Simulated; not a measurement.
# F6CsBr, PBE: a self-consistent calculation at fixed positions

Program: an electronic-structure code (development build), plane waves with its own PAW datasets. The cell is strained, with displaced atoms. It was generated, and needn't be a real material.

## Input

Lengths are in Å, energies in eV and positions fractional. Keys for the starting density, mixing and convergence are left out.

```yaml
crystal:
  lattice:
    - [5.201239, 0.014172, -0.005002]
    - [-0.574803, 5.18308, 0.009829]
    - [-0.59561, -0.654376, 5.122117]
  atoms:
    - { symbol: F, position: [0.06923, 0.801899, 0.687568] }
    - { symbol: F, position: [0.742612, 0.060591, 0.828361] }
    - { symbol: F, position: [0.819945, 0.705491, 0.094218] }
    - { symbol: F, position: [0.924405, 0.211403, 0.300546] }
    - { symbol: F, position: [0.325225, 0.948795, 0.166519] }
    - { symbol: F, position: [0.204314, 0.289689, 0.930572] }
    - { symbol: Cs, position: [0.509849, 0.469355, 0.499401] }
    - { symbol: Br, position: [0.998522, 0.985388, 0.009422] }
kpoints:
  mp_grid: { grid: [4, 4, 4], shift: [0.0, 0.5, 0.0] }
magnetization:
  spin_polarized: false
scf:
  occupations: { method: fermi_dirac }
  lower_state_search: "off"
hamiltonian:
  pseudopotentials: { kind: paw }
  xc: pbe
basis:
  ecutwfc: 420
```

## Result

- Free energy: -13298.6483 eV per cell, -1662.3310 eV per atom (its zero depends on the PAW datasets)
- Energy extrapolated to zero smearing: -13298.6483 eV per cell
- Valence electrons: 58
- k-points at the start of the run: 32
- Spin: not polarised

Electrons near each atom are the smooth valence density's integral over a sphere (radii in Å: F 0.96, Cs 1.40, Br 1.40). The spheres may overlap, only waves up to 11 Å⁻¹ are summed, and the values aren't ionic charges.

| Atom | Electrons |
|---|---|
| F 1 | 6.65 |
| F 2 | 6.82 |
| F 3 | 6.73 |
| F 4 | 6.67 |
| F 5 | 6.72 |
| F 6 | 6.67 |
| Cs 7 | 6.70 |
| Br 8 | 8.09 |

Long-wave Fourier components of the smooth valence density, as its integral over the cell times exp(-iG·r), in electrons:

| h k l | d, Å | Re | Im |
|---|---|---|---|
| 0 1 0 | 5.144 | 11.1 | -1.31 |
| 1 0 0 | 5.128 | 11.6 | 0.81 |
| 0 0 1 | 5.123 | 11.6 | -1.28 |
| 1 0 -1 | 3.884 | 5.79 | -2.03 |
| 0 1 -1 | 3.880 | 11.0 | -0.23 |
| 1 -1 0 | 3.876 | 8.70 | -1.21 |
| 1 1 0 | 3.429 | 4.00 | 0.97 |
| 0 1 1 | 3.423 | 6.66 | 0.47 |
| 1 0 1 | 3.410 | 5.66 | 0.46 |
| 1 1 -1 | 3.103 | 3.95 | -3.05 |
| 1 -1 -1 | 3.096 | 5.45 | -0.65 |
| 1 -1 1 | 3.085 | 3.87 | 2.60 |
| 1 1 1 | 2.649 | -26.1 | 2.59 |
| 0 2 0 | 2.572 | -5.77 | 1.10 |

This state isn't known to be the ground state.
